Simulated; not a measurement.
# W4Se8, PBE: a self-consistent calculation at fixed positions

Program: an electronic-structure code (development build), plane waves with its own PAW datasets. The cell is disordered. It was generated, and needn't be a real material.

## Input

Lengths are in Å, energies in eV and positions fractional. Keys for the starting density, mixing and convergence are left out.

```yaml
crystal:
  lattice:
    - [7.094454, 0.77009, 0.184517]
    - [-1.515975, 5.53511, 0.350466]
    - [0.882063, 0.101225, 6.536101]
  atoms:
    - { symbol: W, position: [0.530478, 0.475932, 0.147191] }
    - { symbol: W, position: [0.168372, 0.843908, 0.532934] }
    - { symbol: W, position: [0.810898, 0.461193, 0.72295] }
    - { symbol: W, position: [0.149314, 0.554756, 0.981911] }
    - { symbol: Se, position: [0.94288, 0.263365, 0.340741] }
    - { symbol: Se, position: [0.618452, 0.016324, 0.927184] }
    - { symbol: Se, position: [0.241599, 0.354155, 0.547384] }
    - { symbol: Se, position: [0.266595, 0.031156, 0.108764] }
    - { symbol: Se, position: [0.996083, 0.087744, 0.8719] }
    - { symbol: Se, position: [0.493791, 0.70059, 0.684278] }
    - { symbol: Se, position: [0.90778, 0.826066, 0.235007] }
    - { symbol: Se, position: [0.564698, 0.939754, 0.327114] }
kpoints:
  mp_grid: { grid: [3, 3, 3], shift: [0.0, 0.0, 0.5] }
magnetization:
  spin_polarized: false
scf:
  occupations: { method: fermi_dirac }
  lower_state_search: "off"
hamiltonian:
  pseudopotentials: { kind: paw }
  xc: pbe
basis:
  ecutwfc: 420
```

## Result

- Free energy: -85276.8330 eV per cell, -7106.4028 eV per atom (its zero depends on the PAW datasets)
- Energy extrapolated to zero smearing: -85276.6008 eV per cell
- Valence electrons: 184
- k-points at the start of the run: 14
- Spin: not polarised

Electrons near each atom are the smooth valence density's integral over a sphere (radii in Å: W 1.40, Se 1.40). The spheres may overlap, only waves up to 11 Å⁻¹ are summed, and the values aren't ionic charges.

| Atom | Electrons |
|---|---|
| W 1 | 11.86 |
| W 2 | 11.95 |
| W 3 | 11.90 |
| W 4 | 11.90 |
| Se 5 | 14.92 |
| Se 6 | 14.99 |
| Se 7 | 14.90 |
| Se 8 | 15.01 |
| Se 9 | 14.98 |
| Se 10 | 14.99 |
| Se 11 | 15.00 |
| Se 12 | 15.01 |

Long-wave Fourier components of the smooth valence density, as its integral over the cell times exp(-iG·r), in electrons:

| h k l | d, Å | Re | Im |
|---|---|---|---|
| 1 0 0 | 6.949 | 6.82 | -7.35 |
| 0 0 1 | 6.497 | 6.76 | -8.17 |
| 0 1 0 | 5.666 | 18.5 | 3.20 |
| 1 0 1 | 5.204 | 0.63 | 4.34 |
| 1 -1 0 | 4.797 | 2.19 | 23.1 |
| 0 1 1 | 4.418 | 14.2 | -20.2 |
| 1 0 -1 | 4.391 | -4.09 | 9.67 |
| 0 1 -1 | 4.136 | 15.2 | 15.0 |
| 1 1 0 | 4.074 | -2.81 | -14.3 |
| 1 -1 1 | 3.974 | -12.7 | -13.4 |
| 1 -1 -1 | 3.753 | 11.3 | -4.87 |
| 1 1 1 | 3.705 | 14.8 | 20.2 |
| 2 0 0 | 3.475 | 17.8 | -11.4 |
| 2 0 1 | 3.304 | 15.1 | -18.6 |

This state isn't known to be the ground state.
